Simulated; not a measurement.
# O4IPrBi2, PBE: a self-consistent calculation at fixed positions

Program: an electronic-structure code (development build), plane waves with its own PAW datasets. The cell is strained, with displaced atoms. It was generated, and needn't be a real material.

## Input

Lengths are in Å, energies in eV and positions fractional. Keys for the starting density, mixing and convergence are left out.

```yaml
crystal:
  lattice:
    - [3.920492, -0.05219, 0.009803]
    - [-0.05219, 3.882815, -0.006157]
    - [0.023758, -0.014922, 9.62054]
  atoms:
    - { symbol: O, position: [0.463472, 0.980583, 0.85057] }
    - { symbol: O, position: [0.001757, 0.520145, 0.845017] }
    - { symbol: O, position: [0.489414, 0.056462, 0.152545] }
    - { symbol: O, position: [0.019658, 0.488692, 0.110618] }
    - { symbol: I, position: [0.006809, 0.012334, 0.509877] }
    - { symbol: Pr, position: [0.045603, 0.00359, 0.016044] }
    - { symbol: Bi, position: [0.499012, 0.491308, 0.735413] }
    - { symbol: Bi, position: [0.481223, 0.526717, 0.268837] }
kpoints:
  mp_grid: { grid: [5, 5, 2], shift: [0.5, 0.5, 0.5] }
magnetization:
  spin_polarized: false
scf:
  occupations: { method: fermi_dirac }
  lower_state_search: "off"
hamiltonian:
  pseudopotentials: { kind: paw }
  xc: pbe
basis:
  ecutwfc: 420
```

## Result

- Free energy: -41513.1162 eV per cell, -5189.1395 eV per atom (its zero depends on the PAW datasets)
- Energy extrapolated to zero smearing: -41512.9026 eV per cell
- Valence electrons: 84
- k-points at the start of the run: 25
- Spin: not polarised

Electrons near each atom are the smooth valence density's integral over a sphere (radii in Å: O 0.95, I 1.40, Pr 1.40, Bi 1.40). The spheres may overlap, only waves up to 11 Å⁻¹ are summed, and the values aren't ionic charges.

| Atom | Electrons |
|---|---|
| O 1 | 5.68 |
| O 2 | 5.66 |
| O 3 | 5.73 |
| O 4 | 5.73 |
| I 5 | 15.12 |
| Pr 6 | 10.72 |
| Bi 7 | 12.77 |
| Bi 8 | 12.68 |

Long-wave Fourier components of the smooth valence density, as the integral over the cell of the density times exp(-iG·r), in electrons:

| h k l | d, Å | Re | Im |
|---|---|---|---|
| 0 0 1 | 9.620 | 7.44 | 0.93 |
| 0 0 2 | 4.810 | -4.05 | -3.06 |
| 1 0 0 | 3.919 | 0.23 | -6.10 |
| 0 1 0 | 3.882 | 0.04 | -0.88 |
| 1 0 1 | 3.636 | -2.88 | -1.68 |
| 1 0 -1 | 3.623 | -1.08 | -3.76 |
| 0 1 -1 | 3.604 | -3.00 | 0.89 |
| 0 1 1 | 3.596 | -4.08 | -0.81 |
| 0 0 3 | 3.207 | -15.3 | -2.87 |
| 1 0 2 | 3.046 | 33.1 | -3.61 |
| 1 0 -2 | 3.031 | 32.9 | 2.09 |
| 0 1 -2 | 3.025 | 32.5 | 0.48 |
| 0 1 2 | 3.016 | 25.6 | -3.85 |
| 1 -1 0 | 2.796 | 11.8 | -1.21 |

This state isn't known to be the ground state. Spin polarisation was switched off, and a magnetic state may lie much lower.
